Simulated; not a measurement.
# SBa, revPBE: a self-consistent calculation at fixed positions

Program: an electronic-structure code (development build), plane waves with its own PAW datasets. The cell is a known structure type with other elements put in, at an estimated volume. It was generated, and needn't be a real material.

## Input

Lengths are in Å, energies in eV and positions fractional. Keys for the starting density, mixing and convergence are left out.

```yaml
crystal:
  lattice:
    - [0.0, 3.12316, 3.12316]
    - [3.12316, 0.0, 3.12316]
    - [3.12316, 3.12316, 0.0]
  atoms:
    - { symbol: S, position: [0.0, 0.0, 0.0] }
    - { symbol: Ba, position: [0.5, 0.5, 0.5] }
kpoints:
  mp_grid: { grid: [5, 5, 5], shift: [0.0, 0.0, 0.0] }
magnetization:
  spin_polarized: false
scf:
  occupations: { method: fermi_dirac }
  lower_state_search: "off"
hamiltonian:
  pseudopotentials: { kind: paw }
  xc: revpbe
basis:
  ecutwfc: 420
```

## Result

- Free energy: -6865.0905 eV per cell, -3432.5453 eV per atom (its zero depends on the PAW datasets)
- Energy extrapolated to zero smearing: -6865.0905 eV per cell
- Valence electrons: 16
- k-points at the start of the run: 10
- Spin: not polarised

Electrons near each atom are the smooth valence density's integral over a sphere (radii in Å: S 1.32, Ba 1.40). The spheres may overlap, only waves up to 11 Å⁻¹ are summed, and the values aren't ionic charges.

| Atom | Electrons |
|---|---|
| S 1 | 5.38 |
| Ba 2 | 7.40 |

Long-wave Fourier components of the smooth valence density, as its integral over the cell times exp(-iG·r), in electrons:

| h k l | d, Å | Re | Im |
|---|---|---|---|
| 0 1 0 | 3.606 | -1.03 | 0.00 |
| 1 0 0 | 3.606 | -1.03 | 0.00 |
| 0 0 1 | 3.606 | -1.03 | 0.00 |
| 1 1 1 | 3.606 | -1.03 | 0.00 |
| 0 1 1 | 3.123 | 6.66 | 0.00 |
| 1 0 1 | 3.123 | 6.66 | 0.00 |
| 1 1 0 | 3.123 | 6.66 | 0.00 |
| 0 1 -1 | 2.208 | 2.68 | 0.00 |
| 1 0 -1 | 2.208 | 2.68 | 0.00 |
| 1 1 2 | 2.208 | 2.68 | 0.00 |
| 1 2 1 | 2.208 | 2.68 | 0.00 |
| 1 -1 0 | 2.208 | 2.68 | 0.00 |
| 2 1 1 | 2.208 | 2.68 | 0.00 |
| 0 2 1 | 1.883 | -0.17 | 0.00 |

This state isn't known to be the ground state.
